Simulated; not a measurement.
# O2, B3LYP: a self-consistent calculation at fixed positions

Program: an electronic-structure code (development build), plane waves with its own PAW datasets. The system is an isolated atom, molecule or cluster in a periodic box.

## Input

Lengths are in Å, energies in eV and positions fractional. Keys for the starting density, mixing and convergence are left out.

```yaml
crystal:
  lattice:
    - [10.203806, 0.0, 0.0]
    - [0.0, 9.608205, 0.0]
    - [0.0, 0.0, 9.594806]
  atoms:
    - { symbol: O, position: [0.450587172, 0.473462703, 0.459594099], spin: -1.0 }
    - { symbol: O, position: [0.549412828, 0.526537297, 0.540405901], spin: 1.0 }
kpoints:
  mp_grid: { grid: [1, 1, 1], shift: [0, 0, 0] }
magnetization:
  spin_polarized: true
scf:
  occupations: { method: gaussian, width: 0.0221 }
hamiltonian:
  pseudopotentials: { kind: paw }
  xc: b3lyp
basis:
  ecutwfc: 420
```

## Result

- Free energy: -1132.9985 eV per cell, -566.4993 eV per atom (its zero depends on the PAW datasets)
- Valence electrons: 12
- k-points at the start of the run: 1
- Spin: collinear
- Total spin moment of the cell: about -2.0 μB

Electrons near each atom are the smooth valence density's integral over a sphere (radii in Å: O 0.95). The spheres may overlap, only waves up to 11 Å⁻¹ are summed, and the values aren't ionic charges. The spin moments are the program's own, from other spheres that don't overlap.

| Atom | Electrons | Spin moment, μB |
|---|---|---|
| O 1 | 5.47 | -0.68 |
| O 2 | 5.47 | -0.68 |

Long-wave Fourier components of the smooth valence density, as its integral over the cell times exp(-iG·r), in electrons:

| h k l | d, Å | Re | Im |
|---|---|---|---|
| 1 0 0 | 10.204 | -11.0 | 0.00 |
| 0 1 0 | 9.608 | -11.4 | 0.00 |
| 0 0 1 | 9.595 | -11.2 | 0.00 |
| 1 1 0 | 6.995 | 9.93 | 0.00 |
| 1 -1 0 | 6.995 | 11.1 | 0.00 |
| 1 0 1 | 6.990 | 9.45 | 0.00 |
| 1 0 -1 | 6.990 | 11.2 | 0.00 |
| 0 1 1 | 6.789 | 10.2 | 0.00 |
| 0 1 -1 | 6.789 | 11.1 | 0.00 |
| 1 1 1 | 5.652 | -8.02 | 0.00 |
| 1 1 -1 | 5.652 | -10.5 | 0.00 |
| 1 -1 1 | 5.652 | -9.94 | 0.00 |
| 1 -1 -1 | 5.652 | -10.7 | 0.00 |
| 2 0 0 | 5.102 | 8.56 | 0.00 |

This state isn't known to be the ground state.
